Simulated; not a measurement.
# FeO3Sr, r2SCAN: a self-consistent calculation at fixed positions

Program: an electronic-structure code (development build), plane waves with its own PAW datasets. The cell is a known structure type with other elements put in, at an estimated volume. It was generated, and needn't be a real material.

## Input

Lengths are in Å, energies in eV and positions fractional. Keys for the starting density, mixing and convergence are left out.

```yaml
crystal:
  lattice:
    - [3.82849636, 0.0, 0.0]
    - [0.0, 3.82849636, 0.0]
    - [0.0, 0.0, 3.82849636]
  atoms:
    - { symbol: Fe, position: [0.0, 0.0, 0.0], spin: 4.0 }
    - { symbol: O, position: [0.5, 0.0, 0.0] }
    - { symbol: O, position: [0.0, 0.5, 0.0] }
    - { symbol: O, position: [0.0, 0.0, 0.5] }
    - { symbol: Sr, position: [0.5, 0.5, 0.5] }
kpoints:
  mp_grid: { grid: [5, 5, 5], shift: [0.0, 0.0, 0.0] }
magnetization:
  spin_polarized: true
scf:
  occupations: { method: fermi_dirac }
hamiltonian:
  pseudopotentials: { kind: paw }
  xc: r2scan
basis:
  ecutwfc: 500
```

## Result

- Free energy: -9750.3480 eV per cell, -1950.0696 eV per atom (its zero depends on the PAW datasets)
- Energy extrapolated to zero smearing: -9750.3285 eV per cell
- Valence electrons: 44
- k-points at the start of the run: 10
- Spin: collinear
- Total spin moment of the cell: about 3.8 μB

Electrons near each atom are the smooth valence density's integral over a sphere (radii in Å: Fe 1.40, O 0.95, Sr 1.40). The spheres may overlap, only waves up to 11 Å⁻¹ are summed, and the values aren't ionic charges. The spin moments are the program's own, from other spheres that don't overlap.

| Atom | Electrons | Spin moment, μB |
|---|---|---|
| Fe 1 | 16.65 | 3.13 |
| O 2 | 5.73 | 0.13 |
| O 3 | 5.73 | 0.13 |
| O 4 | 5.73 | 0.13 |
| Sr 5 | 8.08 | 0.01 |

Long-wave Fourier components of the smooth valence density, as its integral over the cell times exp(-iG·r), in electrons:

| h k l | d, Å | Re | Im |
|---|---|---|---|
| 0 0 1 | 3.829 | 11.6 | 0.00 |
| 0 1 0 | 3.829 | 11.6 | 0.00 |
| 1 0 0 | 3.829 | 11.6 | 0.00 |
| 0 1 1 | 2.707 | 10.3 | 0.00 |
| 0 1 -1 | 2.707 | 10.3 | 0.00 |
| 1 0 1 | 2.707 | 10.3 | 0.00 |
| 1 0 -1 | 2.707 | 10.3 | 0.00 |
| 1 1 0 | 2.707 | 10.3 | 0.00 |
| 1 -1 0 | 2.707 | 10.3 | 0.00 |
| 1 1 1 | 2.210 | -4.17 | 0.00 |
| 1 1 -1 | 2.210 | -4.17 | 0.00 |
| 1 -1 1 | 2.210 | -4.17 | 0.00 |
| 1 -1 -1 | 2.210 | -4.17 | 0.00 |
| 0 0 2 | 1.914 | 18.5 | 0.00 |

This state isn't known to be the ground state.
